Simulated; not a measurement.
# Cd4As3Na, PBE: a self-consistent calculation at fixed positions

Program: an electronic-structure code (development build), plane waves with its own PAW datasets. The cell is a known structure type with other elements put in, at an estimated volume. It was generated, and needn't be a real material.

## Input

Lengths are in Å, energies in eV and positions fractional. Keys for the starting density, mixing and convergence are left out.

```yaml
crystal:
  lattice:
    - [2.205578, 3.820166, 0.0]
    - [-2.205578, 3.820166, 0.0]
    - [0.0, -2.546778, 11.808724]
  atoms:
    - { symbol: Cd, position: [0.08918, 0.08918, 0.26754] }
    - { symbol: Cd, position: [0.91082, 0.91082, 0.73246] }
    - { symbol: Cd, position: [0.30141, 0.30141, 0.90423] }
    - { symbol: Cd, position: [0.69859, 0.69859, 0.09577] }
    - { symbol: As, position: [0.22775, 0.22775, 0.68325] }
    - { symbol: As, position: [0.77225, 0.77225, 0.31675] }
    - { symbol: As, position: [0.0, 0.0, 0.0] }
    - { symbol: Na, position: [0.5, 0.5, 0.5] }
kpoints:
  mp_grid: { grid: [5, 5, 2], shift: [0.5, 0.5, 0.5] }
magnetization:
  spin_polarized: false
scf:
  occupations: { method: fermi_dirac }
  lower_state_search: "off"
hamiltonian:
  pseudopotentials: { kind: paw }
  xc: pbe
basis:
  ecutwfc: 420
```

## Result

- Free energy: -49074.1458 eV per cell, -6134.2682 eV per atom (its zero depends on the PAW datasets)
- Energy extrapolated to zero smearing: -49074.1407 eV per cell
- Valence electrons: 134
- k-points at the start of the run: 15
- Spin: not polarised

Electrons near each atom are the smooth valence density's integral over a sphere (radii in Å: Cd 1.40, As 1.40, Na 1.40). The spheres may overlap, only waves up to 11 Å⁻¹ are summed, and the values aren't ionic charges.

| Atom | Electrons |
|---|---|
| Cd 1 | 18.81 |
| Cd 2 | 18.81 |
| Cd 3 | 18.74 |
| Cd 4 | 18.74 |
| As 5 | 14.15 |
| As 6 | 14.15 |
| As 7 | 14.08 |
| Na 8 | 8.14 |

Long-wave Fourier components of the smooth valence density, as its integral over the cell times exp(-iG·r), in electrons:

| h k l | d, Å | Re | Im |
|---|---|---|---|
| 0 0 1 | 11.809 | 21.7 | 0.00 |
| 0 0 2 | 5.904 | -18.5 | 0.00 |
| 0 0 3 | 3.936 | 29.8 | 0.00 |
| 0 1 0 | 3.798 | 23.8 | 0.00 |
| 1 0 0 | 3.798 | 23.8 | 0.00 |
| 1 1 -1 | 3.798 | 23.8 | 0.00 |
| 1 0 -1 | 3.734 | -14.5 | 0.00 |
| 1 1 0 | 3.734 | -14.5 | 0.00 |
| 0 1 -1 | 3.734 | -14.5 | 0.00 |
| 1 0 1 | 3.508 | 26.7 | 0.00 |
| 0 1 1 | 3.508 | 26.7 | 0.00 |
| 1 1 -2 | 3.508 | 26.7 | 0.00 |
| 0 1 -2 | 3.362 | -38.1 | 0.00 |
| 1 0 -2 | 3.362 | -38.1 | 0.00 |

This state isn't known to be the ground state.
